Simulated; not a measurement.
# Cd3Sc, a composed functional: a self-consistent calculation at fixed positions

Program: an electronic-structure code (development build), plane waves with its own PAW datasets. The cell is a known structure type with other elements put in, at an estimated volume. It was generated, and needn't be a real material.

## Input

Lengths are in Å, energies in eV and positions fractional. Keys for the starting density, mixing and convergence are left out.

```yaml
crystal:
  lattice:
    - [4.289512, 0.0, 0.0]
    - [0.0, 4.289512, 0.0]
    - [0.0, 0.0, 4.289512]
  atoms:
    - { symbol: Cd, position: [0.0, 0.5, 0.5] }
    - { symbol: Cd, position: [0.5, 0.0, 0.5] }
    - { symbol: Cd, position: [0.5, 0.5, 0.0] }
    - { symbol: Sc, position: [0.0, 0.0, 0.0] }
kpoints:
  mp_grid: { grid: [4, 4, 4], shift: [0.0, 0.0, 0.0] }
magnetization:
  spin_polarized: false
scf:
  occupations: { method: fermi_dirac }
  lower_state_search: "off"
hamiltonian:
  pseudopotentials: { kind: paw }
  xc: { exchange: r2scan, correlation: pbesol }
basis:
  ecutwfc: 500
```

## Result

- Free energy: -26975.4194 eV per cell, -6743.8549 eV per atom (its zero depends on the PAW datasets)
- Energy extrapolated to zero smearing: -26975.3490 eV per cell
- Valence electrons: 71
- k-points at the start of the run: 10
- Spin: not polarised

Electrons near each atom are the smooth valence density's integral over a sphere (radii in Å: Cd 1.40, Sc 1.40). The spheres may overlap, only waves up to 11 Å⁻¹ are summed, and the values aren't ionic charges.

| Atom | Electrons |
|---|---|
| Cd 1 | 18.90 |
| Cd 2 | 18.90 |
| Cd 3 | 18.90 |
| Sc 4 | 9.50 |

Long-wave Fourier components of the smooth valence density, as the integral over the cell of the density times exp(-iG·r), in electrons:

| h k l | d, Å | Re | Im |
|---|---|---|---|
| 0 0 1 | 4.290 | -8.14 | 0.00 |
| 0 1 0 | 4.290 | -8.14 | 0.00 |
| 1 0 0 | 4.290 | -8.14 | 0.00 |
| 0 1 1 | 3.033 | -7.29 | 0.00 |
| 0 1 -1 | 3.033 | -7.29 | 0.00 |
| 1 0 1 | 3.033 | -7.29 | 0.00 |
| 1 0 -1 | 3.033 | -7.29 | 0.00 |
| 1 1 0 | 3.033 | -7.29 | 0.00 |
| 1 -1 0 | 3.033 | -7.29 | 0.00 |
| 1 1 1 | 2.477 | 39.9 | 0.00 |
| 1 1 -1 | 2.477 | 39.9 | 0.00 |
| 1 -1 1 | 2.477 | 39.9 | 0.00 |
| 1 -1 -1 | 2.477 | 39.9 | 0.00 |
| 0 0 2 | 2.145 | 34.5 | 0.00 |

This state isn't known to be the ground state.
